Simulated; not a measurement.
# Bi4S4I4, r2SCAN with spin-orbit coupling: a self-consistent calculation at fixed positions

Program: an electronic-structure code (development build), plane waves with its own PAW datasets. The cell is a known structure type with other elements put in, at an estimated volume. It was generated, and needn't be a real material.

## Input

Lengths are in Å, energies in eV and positions fractional. Keys for the starting density, mixing and convergence are left out.

```yaml
crystal:
  lattice:
    - [8.584643, 0.0, 0.0]
    - [0.0, 4.073215, 0.0]
    - [0.0, 0.0, 10.276305]
  atoms:
    - { symbol: Bi, position: [0.1183, 0.25, 0.1285] }
    - { symbol: Bi, position: [0.3817, 0.75, 0.6285] }
    - { symbol: Bi, position: [0.6183, 0.25, 0.3715] }
    - { symbol: Bi, position: [0.8817, 0.75, 0.8715] }
    - { symbol: S, position: [0.8346, 0.25, 0.0482] }
    - { symbol: S, position: [0.6654, 0.75, 0.5482] }
    - { symbol: S, position: [0.3346, 0.25, 0.4518] }
    - { symbol: S, position: [0.1654, 0.75, 0.9518] }
    - { symbol: I, position: [0.5156, 0.25, 0.8265] }
    - { symbol: I, position: [0.9844, 0.75, 0.3265] }
    - { symbol: I, position: [0.0156, 0.25, 0.6735] }
    - { symbol: I, position: [0.4844, 0.75, 0.1735] }
kpoints:
  mp_grid: { grid: [2, 5, 2], shift: [0.0, 0.5, 0.0] }
magnetization:
  noncollinear: true
  spin_orbit: true
scf:
  occupations: { method: cold, width: 0.016 }
hamiltonian:
  pseudopotentials: { kind: paw_fr }
  xc: r2scan
basis:
  ecutwfc: 500
```

## Result

- Free energy: -83200.0267 eV per cell, -6933.3356 eV per atom (its zero depends on the PAW datasets)
- Energy extrapolated to zero smearing: -83200.0267 eV per cell
- Valence electrons: 152
- k-points at the start of the run: 12
- Spin: spinor wavefunctions, with every site's spin moment under 0.01 μB

Electrons near each atom are the smooth valence density's integral over a sphere (radii in Å: Bi 1.40, S 1.32, I 1.40). The spheres may overlap, only waves up to 11 Å⁻¹ are summed, and the values aren't ionic charges.

| Atom | Electrons |
|---|---|
| Bi 1 | 12.71 |
| Bi 2 | 12.71 |
| Bi 3 | 12.71 |
| Bi 4 | 12.71 |
| S 5 | 5.28 |
| S 6 | 5.28 |
| S 7 | 5.28 |
| S 8 | 5.28 |
| I 9 | 15.11 |
| I 10 | 15.11 |
| I 11 | 15.11 |
| I 12 | 15.11 |

Long-wave Fourier components of the smooth valence density, as its integral over the cell times exp(-iG·r), in electrons:

| h k l | d, Å | Re | Im |
|---|---|---|---|
| 1 0 1 | 6.588 | 8.01 | 0.00 |
| 1 0 -1 | 6.588 | 8.01 | 0.00 |
| 0 0 2 | 5.138 | -19.0 | 0.00 |
| 1 0 2 | 4.409 | -24.8 | 0.00 |
| 1 0 -2 | 4.409 | 24.8 | 0.00 |
| 2 0 0 | 4.292 | 46.3 | 0.00 |
| 2 0 1 | 3.961 | -16.2 | 0.00 |
| 2 0 -1 | 3.961 | 16.2 | 0.00 |
| 0 1 1 | 3.787 | 10.6 | 0.00 |
| 0 1 -1 | 3.787 | -10.6 | 0.00 |
| 1 1 1 | 3.465 | -4.11 | 0.00 |
| 1 1 -1 | 3.465 | -4.11 | 0.00 |
| 1 -1 1 | 3.465 | 4.11 | 0.00 |
| 1 -1 -1 | 3.465 | 4.11 | 0.00 |

This state isn't known to be the ground state.
